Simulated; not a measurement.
# SmCl2, PBE +U: a self-consistent calculation at fixed positions

Program: an electronic-structure code (development build), plane waves with its own PAW datasets. The cell is a known structure type with other elements put in, at an estimated volume. It was generated, and needn't be a real material.

## Input

Lengths are in Å, energies in eV and positions fractional. Keys for the starting density, mixing and convergence are left out.

```yaml
crystal:
  lattice:
    - [0.0, 3.46171536, 3.46171536]
    - [3.46171536, 0.0, 3.46171536]
    - [3.46171536, 3.46171536, 0.0]
  atoms:
    - { symbol: Sm, position: [0.0, 0.0, 0.0], spin: 6.0 }
    - { symbol: Cl, position: [0.25, 0.25, 0.25] }
    - { symbol: Cl, position: [0.75, 0.75, 0.75] }
kpoints:
  mp_grid: { grid: [5, 5, 5], shift: [0.0, 0.0, 0.0] }
magnetization:
  spin_polarized: true
scf:
  occupations: { method: fermi_dirac }
hamiltonian:
  pseudopotentials: { kind: paw }
  xc: pbe
  hubbard:
    projectors: all-electron-ortho-atomic
    sites: [{ species: Sm, l: f, u_eff: 4.53 }]
basis:
  ecutwfc: 420
```

## Result

- Free energy: -10410.3862 eV per cell, -3470.1287 eV per atom (its zero depends on the PAW datasets)
- Energy extrapolated to zero smearing: -10410.3862 eV per cell
- Valence electrons: 30
- k-points at the start of the run: 10
- Spin: collinear
- Total spin moment of the cell: about 6.0 μB

Electrons near each atom are the smooth valence density's integral over a sphere (radii in Å: Sm 1.40, Cl 1.28). The spheres may overlap, only waves up to 11 Å⁻¹ are summed, and the values aren't ionic charges. The spin moments are the program's own, from other spheres that don't overlap.

| Atom | Electrons | Spin moment, μB |
|---|---|---|
| Sm 1 | 13.75 | 5.88 |
| Cl 2 | 6.27 | -0.01 |
| Cl 3 | 6.27 | -0.01 |

Eigenvalues of the Hubbard occupation matrices (spin up; spin down):

- Sm 1 4f: 0.01 0.99 0.99 0.99 1.00 1.00 1.00; 0.00 0.00 0.00 0.00 0.00 0.00 0.01

Long-wave Fourier components of the smooth valence density, as the integral over the cell of the density times exp(-iG·r), in electrons:

| h k l | d, Å | Re | Im |
|---|---|---|---|
| 0 0 1 | 3.997 | 11.0 | 0.00 |
| 0 1 0 | 3.997 | 11.0 | 0.00 |
| 1 0 0 | 3.997 | 11.0 | 0.00 |
| 1 1 1 | 3.997 | 11.0 | 0.00 |
| 0 1 1 | 3.462 | 1.49 | 0.00 |
| 1 0 1 | 3.462 | 1.49 | 0.00 |
| 1 1 0 | 3.462 | 1.49 | 0.00 |
| 0 1 -1 | 2.448 | 12.1 | 0.00 |
| 1 0 -1 | 2.448 | 12.1 | 0.00 |
| 1 1 2 | 2.448 | 12.1 | 0.00 |
| 1 2 1 | 2.448 | 12.1 | 0.00 |
| 1 -1 0 | 2.448 | 12.1 | 0.00 |
| 2 1 1 | 2.448 | 12.1 | 0.00 |
| 0 1 2 | 2.087 | 5.71 | 0.00 |

This state isn't known to be the ground state. An open f shell has many self-consistent states, and a run often ends in a higher one.
